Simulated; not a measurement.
# Cl6Ru2, a composed functional: a self-consistent calculation at fixed positions

Program: an electronic-structure code (development build), plane waves with its own PAW datasets. The cell is a known structure type with other elements put in, then strained and with its atoms displaced. It was generated, and needn't be a real material.

## Input

Lengths are in Å, energies in eV and positions fractional. Keys for the starting density, mixing and convergence are left out.

```yaml
crystal:
  lattice:
    - [6.068612, 0.062168, 0.048494]
    - [2.980131, -5.201172, 0.127882]
    - [1.911808, 0.133421, -5.591503]
  atoms:
    - { symbol: Cl, position: [0.433589, 0.657737, 0.228313] }
    - { symbol: Cl, position: [0.938525, 0.646989, 0.772791] }
    - { symbol: Cl, position: [0.567424, 0.364231, 0.766108] }
    - { symbol: Cl, position: [0.088842, 0.350286, 0.226428] }
    - { symbol: Ru, position: [0.18365, 0.656827, 0.99667] }
    - { symbol: Ru, position: [0.842318, 0.312132, 0.006739] }
    - { symbol: Cl, position: [0.227064, 0.978064, 0.772795] }
    - { symbol: Cl, position: [0.760748, 0.008669, 0.216196] }
kpoints:
  mp_grid: { grid: [4, 4, 3], shift: [0.5, 0.0, 0.5] }
magnetization:
  spin_polarized: false
scf:
  occupations: { method: fermi_dirac }
  lower_state_search: "off"
hamiltonian:
  pseudopotentials: { kind: paw }
  xc:
    exchange: { pbe: { weight: 1.0, kappa: 0.658, mu: 0.11 } }
    correlation: { pbe: { weight: 1.0, beta: 0.0867 } }
basis:
  ecutwfc: 420
```

## Result

- Free energy: -17898.3906 eV per cell, -2237.2988 eV per atom (its zero depends on the PAW datasets)
- Energy extrapolated to zero smearing: -17898.2219 eV per cell
- Valence electrons: 74
- k-points at the start of the run: 24
- Spin: not polarised

Electrons near each atom are the smooth valence density's integral over a sphere (radii in Å: Cl 1.28, Ru 1.40). The spheres may overlap, only waves up to 11 Å⁻¹ are summed, and the values aren't ionic charges.

| Atom | Electrons |
|---|---|
| Cl 1 | 6.23 |
| Cl 2 | 6.23 |
| Cl 3 | 6.29 |
| Cl 4 | 6.24 |
| Ru 5 | 15.42 |
| Ru 6 | 15.22 |
| Cl 7 | 6.29 |
| Cl 8 | 6.27 |

Long-wave Fourier components of the smooth valence density, as the integral over the cell of the density times exp(-iG·r), in electrons:

| h k l | d, Å | Re | Im |
|---|---|---|---|
| 0 0 1 | 5.603 | 32.1 | -0.19 |
| 0 1 0 | 5.228 | -14.6 | -0.32 |
| 1 0 0 | 5.058 | 13.3 | -1.78 |
| 1 1 0 | 5.030 | 16.3 | 0.50 |
| 1 0 1 | 4.472 | 14.1 | -0.19 |
| 1 1 1 | 4.336 | 13.3 | 1.77 |
| 0 1 -1 | 3.902 | -8.95 | -0.35 |
| 0 1 1 | 3.748 | -11.8 | -1.32 |
| 1 1 -1 | 3.341 | 11.7 | -0.59 |
| 1 0 -1 | 3.299 | 8.53 | -1.16 |
| 1 -1 0 | 2.991 | -18.3 | 3.64 |
| 1 2 0 | 2.973 | -16.6 | -1.83 |
| 2 1 1 | 2.970 | 18.6 | -1.12 |
| 1 -1 1 | 2.887 | 0.87 | 3.69 |

This state isn't known to be the ground state.
